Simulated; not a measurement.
# HSiGaCa, r2SCAN with spin-orbit coupling: a self-consistent calculation at fixed positions

Program: an electronic-structure code (development build), plane waves with its own PAW datasets. The cell is strained, with displaced atoms. It was generated, and needn't be a real material.

## Input

Lengths are in Å, energies in eV and positions fractional. Keys for the starting density, mixing and convergence are left out.

```yaml
crystal:
  lattice:
    - [4.157154, -0.01638, -0.013635]
    - [-2.092762, 3.577734, 0.017459]
    - [-0.015873, 0.014305, 4.736608]
  atoms:
    - { symbol: H, position: [0.663655, 0.31472, 0.9224] }
    - { symbol: Si, position: [0.325965, 0.663374, 0.463683] }
    - { symbol: Ga, position: [0.639608, 0.333558, 0.554978] }
    - { symbol: Ca, position: [0.018714, 0.015112, 0.02782] }
kpoints:
  mp_grid: { grid: [5, 5, 4], shift: [0.5, 0.0, 0.0] }
magnetization:
  noncollinear: true
  spin_orbit: true
scf:
  occupations: { method: fermi_dirac, width: 0.0117 }
hamiltonian:
  pseudopotentials: { kind: paw_fr }
  xc: r2scan
basis:
  ecutwfc: 500
```

## Result

- Free energy: -6265.4370 eV per cell, -1566.3593 eV per atom (its zero depends on the PAW datasets)
- Energy extrapolated to zero smearing: -6265.4370 eV per cell
- Valence electrons: 28
- k-points at the start of the run: 51
- Spin: spinor wavefunctions, with every site's spin moment under 0.01 μB

Electrons near each atom are the smooth valence density's integral over a sphere (radii in Å: H 0.66, Si 1.40, Ga 1.40, Ca 1.40). The spheres may overlap, only waves up to 11 Å⁻¹ are summed, and the values aren't ionic charges.

| Atom | Electrons |
|---|---|
| H 1 | 0.68 |
| Si 2 | 3.41 |
| Ga 3 | 12.30 |
| Ca 4 | 8.38 |

Long-wave Fourier components of the smooth valence density, as its integral over the cell times exp(-iG·r), in electrons:

| h k l | d, Å | Re | Im |
|---|---|---|---|
| 0 0 1 | 4.737 | -4.57 | 2.23 |
| 1 -1 0 | 3.605 | 1.52 | -8.64 |
| 1 0 0 | 3.580 | -1.28 | 6.02 |
| 0 1 0 | 3.569 | 0.10 | -8.46 |
| 1 -1 -1 | 2.881 | 5.02 | 8.47 |
| 1 0 -1 | 2.860 | 13.6 | -2.79 |
| 0 1 1 | 2.859 | 12.7 | 2.93 |
| 1 -1 1 | 2.857 | 11.5 | 4.40 |
| 1 0 1 | 2.852 | 7.71 | -8.60 |
| 0 1 -1 | 2.842 | 6.59 | 7.79 |
| 0 0 2 | 2.368 | 10.9 | -5.91 |
| 2 -1 0 | 2.079 | 11.0 | 1.82 |
| 1 -2 0 | 2.072 | 11.2 | 1.38 |
| 1 1 0 | 2.058 | 11.1 | 0.48 |

This state isn't known to be the ground state.
